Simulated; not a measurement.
# VAs3, PBE: a self-consistent calculation at fixed positions

Program: an electronic-structure code (development build), plane waves with its own PAW datasets. The cell is a known structure type with other elements put in, then strained and with its atoms displaced. It was generated, and needn't be a real material.

## Input

Lengths are in Å, energies in eV and positions fractional. Keys for the starting density, mixing and convergence are left out.

```yaml
crystal:
  lattice:
    - [4.413842, 0.092171, 0.086321]
    - [0.092171, 4.29311, -0.024963]
    - [0.086321, -0.024963, 4.399366]
  atoms:
    - { symbol: V, position: [0.925493, 0.029336, 0.990916] }
    - { symbol: As, position: [0.072802, 0.461357, 0.46593] }
    - { symbol: As, position: [0.465001, 0.09923, 0.511874] }
    - { symbol: As, position: [0.554347, 0.485181, 0.994551] }
kpoints:
  mp_grid: { grid: [4, 4, 4], shift: [0.0, 0.5, 0.5] }
magnetization:
  spin_polarized: false
scf:
  occupations: { method: fermi_dirac }
  lower_state_search: "off"
hamiltonian:
  pseudopotentials: { kind: paw }
  xc: pbe
basis:
  ecutwfc: 420
```

## Result

- Free energy: -17478.4278 eV per cell, -4369.6070 eV per atom (its zero depends on the PAW datasets)
- Energy extrapolated to zero smearing: -17478.3242 eV per cell
- Valence electrons: 58
- k-points at the start of the run: 32
- Spin: not polarised

Electrons near each atom are the smooth valence density's integral over a sphere (radii in Å: V 1.40, As 1.40). The spheres may overlap, only waves up to 11 Å⁻¹ are summed, and the values aren't ionic charges.

| Atom | Electrons |
|---|---|
| V 1 | 11.75 |
| As 2 | 14.00 |
| As 3 | 14.01 |
| As 4 | 13.92 |

Long-wave Fourier components of the smooth valence density, as its integral over the cell times exp(-iG·r), in electrons:

| h k l | d, Å | Re | Im |
|---|---|---|---|
| 1 0 0 | 4.408 | -3.28 | 0.74 |
| 0 0 1 | 4.397 | -1.58 | -0.68 |
| 0 1 0 | 4.290 | -3.95 | -13.0 |
| 1 0 1 | 3.176 | -2.29 | 11.5 |
| 1 1 0 | 3.142 | -1.39 | 6.09 |
| 0 1 -1 | 3.090 | -0.52 | 2.93 |
| 1 0 -1 | 3.053 | -0.04 | 16.4 |
| 0 1 1 | 3.051 | -0.47 | 8.54 |
| 1 -1 0 | 3.011 | 1.20 | -0.07 |
| 1 1 1 | 2.579 | 32.7 | -3.58 |
| 1 1 -1 | 2.534 | 32.0 | -7.37 |
| 1 -1 1 | 2.527 | 27.7 | 3.35 |
| 1 -1 -1 | 2.444 | 23.8 | 0.16 |
| 2 0 0 | 2.204 | 21.7 | -2.62 |

This state isn't known to be the ground state.
